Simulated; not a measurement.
# Co2Sb2, revPBE: a self-consistent calculation at fixed positions

Program: an electronic-structure code (development build), plane waves with its own PAW datasets. The cell matches entry 9008885 of the Crystallography Open Database, at 1.019 times its volume per atom.

## Input

Lengths are in Å, energies in eV and positions fractional. Keys for the starting density, mixing and convergence are left out.

```yaml
crystal:
  lattice:
    - [3.88992654, 0.0, 0.0]
    - [-1.94496327, 3.36877096, 0.0]
    - [0.0, 0.0, 5.22010835]
  atoms:
    - { symbol: Co, position: [0.0, 0.0, 0.0] }
    - { symbol: Co, position: [0.0, 0.0, 0.5] }
    - { symbol: Sb, position: [0.33333, 0.66667, 0.25] }
    - { symbol: Sb, position: [0.66666, 0.33333, 0.75] }
kpoints:
  mp_grid: { grid: [5, 5, 4], shift: [0.0, 0.0, 0.5] }
magnetization:
  spin_polarized: false
scf:
  occupations: { method: methfessel_paxton, width: 0.0269 }
  lower_state_search: "off"
hamiltonian:
  pseudopotentials: { kind: paw }
  xc: revpbe
basis:
  ecutwfc: 420
```

## Result

- Free energy: -23241.0709 eV per cell, -5810.2677 eV per atom (its zero depends on the PAW datasets)
- Energy extrapolated to zero smearing: -23241.0707 eV per cell
- Valence electrons: 64
- k-points at the start of the run: 10
- Spin: not polarised

Electrons near each atom are the smooth valence density's integral over a sphere (radii in Å: Co 1.39, Sb 1.40). The spheres may overlap, only waves up to 11 Å⁻¹ are summed, and the values aren't ionic charges.

| Atom | Electrons |
|---|---|
| Co 1 | 16.99 |
| Co 2 | 16.99 |
| Sb 3 | 13.28 |
| Sb 4 | 13.28 |

Long-wave Fourier components of the smooth valence density, as its integral over the cell times exp(-iG·r), in electrons:

| h k l | d, Å | Re | Im |
|---|---|---|---|
| 0 1 0 | 3.369 | 17.0 | 0.00 |
| 1 0 0 | 3.369 | 17.0 | 0.00 |
| 1 -1 0 | 3.369 | 17.0 | 0.00 |
| 0 1 1 | 2.830 | 14.6 | 0.00 |
| 0 1 -1 | 2.830 | -14.6 | 0.00 |
| 1 0 1 | 2.830 | -14.6 | 0.00 |
| 1 0 -1 | 2.830 | 14.6 | 0.00 |
| 1 -1 1 | 2.830 | 14.6 | 0.00 |
| 1 -1 -1 | 2.830 | -14.6 | 0.00 |
| 0 0 2 | 2.610 | 7.70 | 0.00 |
| 0 1 2 | 2.063 | 25.7 | 0.00 |
| 0 1 -2 | 2.063 | 25.7 | 0.00 |
| 1 0 2 | 2.063 | 25.7 | 0.00 |
| 1 0 -2 | 2.063 | 25.7 | 0.00 |

This state isn't known to be the ground state.
